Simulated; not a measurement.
# Fe2C2O6, PBE: a self-consistent calculation at fixed positions

Program: an electronic-structure code (development build), plane waves with its own PAW datasets. The cell matches entry 9015650 of the Crystallography Open Database, at 1.036 times its volume per atom.

## Input

Lengths are in Å, energies in eV and positions fractional. Keys for the starting density, mixing and convergence are left out.

```yaml
crystal:
  lattice:
    - [2.29603478, 1.3256199, 4.65378276]
    - [-2.29603478, 1.3256199, 4.65378276]
    - [0.0, -2.65122969, 4.65378276]
  atoms:
    - { symbol: Fe, position: [0.0, 0.0, 0.0], spin: 4.0 }
    - { symbol: Fe, position: [0.5, 0.5, 0.5], spin: -4.0 }
    - { symbol: C, position: [0.25, 0.25, 0.25], spin: 0.0 }
    - { symbol: C, position: [0.75, 0.75, 0.75], spin: 0.0 }
    - { symbol: O, position: [0.5295, 0.9705, 0.25], spin: 0.0 }
    - { symbol: O, position: [0.25, 0.5295, 0.9705], spin: 0.0 }
    - { symbol: O, position: [0.9705, 0.25, 0.5295], spin: 0.0 }
    - { symbol: O, position: [0.4705, 0.0295, 0.75], spin: 0.0 }
    - { symbol: O, position: [0.75, 0.4705, 0.0295], spin: 0.0 }
    - { symbol: O, position: [0.0295, 0.75, 0.4705], spin: 0.0 }
kpoints:
  mp_grid: { grid: [5, 5, 5], shift: [0.0, 0.0, 0.0] }
magnetization:
  spin_polarized: true
scf:
  occupations: { method: gaussian, width: 0.0152 }
hamiltonian:
  pseudopotentials: { kind: paw }
  xc: pbe
basis:
  ecutwfc: 420
```

## Result

- Free energy: -12863.4588 eV per cell, -1286.3459 eV per atom (its zero depends on the PAW datasets)
- Energy extrapolated to zero smearing: -12863.4586 eV per cell
- Valence electrons: 76
- k-points at the start of the run: 63 (the crystal's symmetry wasn't imposed)
- Spin: collinear
- Total spin moment of the cell: about 0.0 μB

Electrons near each atom are the smooth valence density's integral over a sphere (radii in Å: Fe 1.40, C 1.06, O 0.95). The spheres may overlap, only waves up to 11 Å⁻¹ are summed, and the values aren't ionic charges. The spin moments are the program's own, from other spheres that don't overlap.

| Atom | Electrons | Spin moment, μB |
|---|---|---|
| Fe 1 | 15.87 | 3.20 |
| Fe 2 | 15.87 | -3.20 |
| C 3 | 6.02 | 0.00 |
| C 4 | 6.02 | 0.00 |
| O 5 | 6.03 | 0.00 |
| O 6 | 6.03 | 0.00 |
| O 7 | 6.03 | 0.00 |
| O 8 | 6.03 | 0.00 |
| O 9 | 6.03 | 0.00 |
| O 10 | 6.03 | 0.00 |

Long-wave Fourier components of the smooth valence density, as its integral over the cell times exp(-iG·r), in electrons:

| h k l | d, Å | Re | Im |
|---|---|---|---|
| 0 1 0 | 3.825 | -0.03 | 0.00 |
| 1 0 0 | 3.825 | 0.03 | 0.00 |
| 1 1 0 | 3.455 | 13.6 | 0.00 |
| 0 1 1 | 3.455 | 13.7 | 0.00 |
| 1 0 1 | 3.455 | 13.7 | 0.00 |
| 1 2 1 | 2.623 | 29.5 | 0.00 |
| 2 1 1 | 2.623 | 29.5 | 0.00 |
| 1 1 2 | 2.623 | 29.6 | 0.00 |
| 2 2 2 | 2.327 | -5.36 | 0.00 |
| 0 1 -1 | 2.296 | 12.4 | 0.00 |
| 1 0 -1 | 2.296 | 12.4 | 0.00 |
| 1 -1 0 | 2.296 | 12.5 | 0.00 |
| 1 2 2 | 2.285 | -0.15 | 0.00 |
| 2 1 2 | 2.285 | 0.15 | 0.00 |

This state isn't known to be the ground state.
